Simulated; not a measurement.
# Cs2Fe4S6, PBE with spin-orbit coupling: a self-consistent calculation at fixed positions

Program: an electronic-structure code (development build), plane waves with its own PAW datasets. The cell is a known structure type with other elements put in, at an estimated volume. It was generated, and needn't be a real material.

## Input

Lengths are in Å, energies in eV and positions fractional. Keys for the starting density, mixing and convergence are left out.

```yaml
crystal:
  lattice:
    - [4.66931, 5.693649, 0.0]
    - [4.66931, -5.693649, 0.0]
    - [0.0, 0.0, -5.514933]
  atoms:
    - { symbol: Cs, position: [0.6687, 0.3313, 0.75] }
    - { symbol: Cs, position: [0.3313, 0.6687, 0.25] }
    - { symbol: Fe, position: [0.8527, 0.8527, 0.0] }
    - { symbol: Fe, position: [0.1473, 0.1473, 0.5] }
    - { symbol: Fe, position: [0.1473, 0.1473, 0.0] }
    - { symbol: Fe, position: [0.8527, 0.8527, 0.5] }
    - { symbol: S, position: [0.1178, 0.8822, 0.75] }
    - { symbol: S, position: [0.8822, 0.1178, 0.25] }
    - { symbol: S, position: [0.6109, 0.8361, 0.75] }
    - { symbol: S, position: [0.3891, 0.1639, 0.25] }
    - { symbol: S, position: [0.8361, 0.6109, 0.25] }
    - { symbol: S, position: [0.1639, 0.3891, 0.75] }
kpoints:
  mp_grid: { grid: [3, 3, 3], shift: [0.0, 0.0, 0.5] }
magnetization:
  noncollinear: true
  spin_orbit: true
scf:
  occupations: { method: gaussian, width: 0.0278 }
hamiltonian:
  pseudopotentials: { kind: paw_fr }
  xc: pbe
basis:
  ecutwfc: 420
```

## Result

- Free energy: -34691.8481 eV per cell, -2890.9873 eV per atom (its zero depends on the PAW datasets)
- Energy extrapolated to zero smearing: -34691.8445 eV per cell
- Valence electrons: 118
- k-points at the start of the run: 8
- Spin: spinor wavefunctions, with every site's spin moment under 0.01 μB

Electrons near each atom are the smooth valence density's integral over a sphere (radii in Å: Cs 1.40, Fe 1.40, S 1.32). The spheres may overlap, only waves up to 11 Å⁻¹ are summed, and the values aren't ionic charges.

| Atom | Electrons |
|---|---|
| Cs 1 | 6.70 |
| Cs 2 | 6.70 |
| Fe 3 | 15.85 |
| Fe 4 | 15.85 |
| Fe 5 | 15.85 |
| Fe 6 | 15.85 |
| S 7 | 5.34 |
| S 8 | 5.34 |
| S 9 | 5.32 |
| S 10 | 5.32 |
| S 11 | 5.32 |
| S 12 | 5.32 |

Long-wave Fourier components of the smooth valence density, as its integral over the cell times exp(-iG·r), in electrons:

| h k l | d, Å | Re | Im |
|---|---|---|---|
| 0 1 0 | 7.221 | 33.9 | 0.00 |
| 1 0 0 | 7.221 | 33.9 | 0.00 |
| 1 -1 0 | 5.694 | 54.6 | 0.00 |
| 1 1 0 | 4.669 | -12.1 | 0.00 |
| 0 1 1 | 4.383 | 1.81 | 0.00 |
| 0 1 -1 | 4.383 | -1.81 | 0.00 |
| 1 0 1 | 4.383 | -1.81 | 0.00 |
| 1 0 -1 | 4.383 | 1.81 | 0.00 |
| 1 -1 1 | 3.961 | 0.41 | 0.00 |
| 1 -1 -1 | 3.961 | -0.41 | 0.00 |
| 0 2 0 | 3.611 | -19.5 | 0.00 |
| 2 0 0 | 3.611 | -19.5 | 0.00 |
| 1 -2 0 | 3.516 | 34.7 | 0.00 |
| 2 -1 0 | 3.516 | 34.7 | 0.00 |

A later search on this cell and these settings reached a state 196 meV per atom lower, so the state above isn't the ground state.
